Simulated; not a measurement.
# Cl4Be2, PBE: a self-consistent calculation at fixed positions

Program: an electronic-structure code (development build), plane waves with its own PAW datasets. The cell is a slab in vacuum. It was generated, and needn't be a real material.

## Input

Lengths are in Å, energies in eV and positions fractional. Keys for the starting density, mixing and convergence are left out.

```yaml
crystal:
  lattice:
    - [5.957169, 0.0, 0.0]
    - [2.013719, -4.697545, 0.0]
    - [0.0, 0.0, 22.18545475]
  atoms:
    - { symbol: Cl, position: [0.858774, 0.359571, 0.52175914] }
    - { symbol: Cl, position: [0.609399, 0.965402, 0.47896114] }
    - { symbol: Cl, position: [0.377131, 0.51566, 0.58438604] }
    - { symbol: Cl, position: [0.168316, 0.7191, 0.41561396] }
    - { symbol: Be, position: [0.657482, 0.161047, 0.55908902] }
    - { symbol: Be, position: [0.902287, 0.087115, 0.44934625] }
kpoints:
  mp_grid: { grid: [4, 4, 1], shift: [0.5, 0.0, 0.0] }
magnetization:
  spin_polarized: false
scf:
  occupations: { method: fermi_dirac }
hamiltonian:
  pseudopotentials: { kind: paw }
  xc: pbe
basis:
  ecutwfc: 420
efield:
  axis: 3
  dipole_correction: true
```

## Result

- Free energy: -4508.9266 eV per cell, -751.4878 eV per atom (its zero depends on the PAW datasets)
- Energy extrapolated to zero smearing: -4508.9266 eV per cell
- Valence electrons: 32
- k-points at the start of the run: 8
- Spin: not polarised

Electrons near each atom are the smooth valence density's integral over a sphere (radii in Å: Cl 1.28, Be 1.31). The spheres may overlap, only waves up to 11 Å⁻¹ are summed, and the values aren't ionic charges.

| Atom | Electrons |
|---|---|
| Cl 1 | 6.28 |
| Cl 2 | 6.24 |
| Cl 3 | 6.22 |
| Cl 4 | 6.18 |
| Be 5 | 2.04 |
| Be 6 | 1.82 |

Long-wave Fourier components of the smooth valence density, as its integral over the cell times exp(-iG·r), in electrons:

| h k l | d, Å | Re | Im |
|---|---|---|---|
| 0 0 1 | 22.186 | -29.2 | 0.11 |
| 0 0 2 | 11.093 | 22.0 | -0.18 |
| 0 0 3 | 7.395 | -12.8 | 0.19 |
| 0 0 4 | 5.546 | 4.44 | -0.14 |
| 1 0 0 | 5.475 | -1.90 | 0.30 |
| 1 0 1 | 5.316 | 0.96 | -4.40 |
| 1 0 -1 | 5.316 | 2.41 | 1.58 |
| 1 0 2 | 4.910 | 0.10 | 8.95 |
| 1 0 -2 | 4.910 | -2.38 | -0.51 |
| 0 1 0 | 4.697 | -3.35 | 1.56 |
| 0 1 1 | 4.596 | 5.86 | -4.35 |
| 0 1 -1 | 4.596 | -0.84 | 2.65 |
| 1 1 0 | 4.563 | 5.88 | 4.94 |
| 1 1 1 | 4.469 | -3.80 | -3.23 |

This state isn't known to be the ground state.
